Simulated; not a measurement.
# Sc2O4Cu2, PBE +U: a self-consistent calculation at fixed positions

Program: an electronic-structure code (development build), plane waves with its own PAW datasets. The cell matches entry 1539824 of the Crystallography Open Database, at 0.984 times its volume per atom.

## Input

Lengths are in Å, energies in eV and positions fractional. Keys for the starting density, mixing and convergence are left out.

```yaml
crystal:
  lattice:
    - [1.59900082, 0.92317869, 5.66533127]
    - [-3.19800165, 1.84635737, 11.33066255]
    - [0.0, -1.84636732, 5.66533127]
  atoms:
    - { symbol: Sc, position: [0.5, 0.25, 0.5] }
    - { symbol: Sc, position: [0.5, 0.75, 0.5] }
    - { symbol: O, position: [0.1052, 0.0526, 0.1052] }
    - { symbol: O, position: [0.1052, 0.5526, 0.1052] }
    - { symbol: O, position: [0.8948, 0.4474, 0.8948] }
    - { symbol: O, position: [0.8948, 0.9474, 0.8948] }
    - { symbol: Cu, position: [0.0, 0.0, 0.0] }
    - { symbol: Cu, position: [0.0, 0.5, 0.0] }
kpoints:
  mp_grid: { grid: [7, 4, 7], shift: [0.0, 0.5, 0.0] }
magnetization:
  spin_polarized: false
scf:
  occupations: { method: fermi_dirac }
hamiltonian:
  pseudopotentials: { kind: paw }
  xc: pbe
  hubbard:
    projectors: all-electron-ortho-atomic
    sites: [{ species: Cu, l: d, u_eff: 2.15 }]
basis:
  ecutwfc: 420
```

## Result

- Free energy: -19800.0058 eV per cell, -2475.0007 eV per atom (its zero depends on the PAW datasets)
- Energy extrapolated to zero smearing: -19800.0058 eV per cell
- Valence electrons: 84
- k-points at the start of the run: 56
- Spin: not polarised

Electrons near each atom are the smooth valence density's integral over a sphere (radii in Å: Sc 1.40, O 0.95, Cu 1.40). The spheres may overlap, only waves up to 11 Å⁻¹ are summed, and the values aren't ionic charges.

| Atom | Electrons |
|---|---|
| Sc 1 | 9.97 |
| Sc 2 | 9.97 |
| O 3 | 5.79 |
| O 4 | 5.79 |
| O 5 | 5.79 |
| O 6 | 5.79 |
| Cu 7 | 19.24 |
| Cu 8 | 19.24 |

Eigenvalues of the Hubbard occupation matrices (for one spin):

- Cu 7 3d: 0.86 0.99 0.99 1.00 1.00
- Cu 8 3d: 0.86 0.99 0.99 1.00 1.00

Long-wave Fourier components of the smooth valence density, as its integral over the cell times exp(-iG·r), in electrons:

| h k l | d, Å | Re | Im |
|---|---|---|---|
| 1 2 1 | 5.665 | 7.85 | 0.00 |
| 2 4 2 | 2.833 | 28.8 | 0.00 |
| 0 2 0 | 2.733 | 29.6 | 0.00 |
| 0 0 1 | 2.733 | 29.6 | 0.00 |
| 1 0 0 | 2.733 | 29.6 | 0.00 |
| 1 0 1 | 2.633 | 42.5 | 0.00 |
| 0 2 1 | 2.633 | 42.5 | 0.00 |
| 1 2 0 | 2.633 | 42.5 | 0.00 |
| 1 4 1 | 2.320 | 22.4 | 0.00 |
| 2 2 1 | 2.320 | 22.4 | 0.00 |
| 1 2 2 | 2.320 | 22.4 | 0.00 |
| 2 2 2 | 2.147 | 1.87 | 0.00 |
| 2 4 1 | 2.147 | 1.87 | 0.00 |
| 1 4 2 | 2.147 | 1.87 | 0.00 |

This state isn't known to be the ground state.
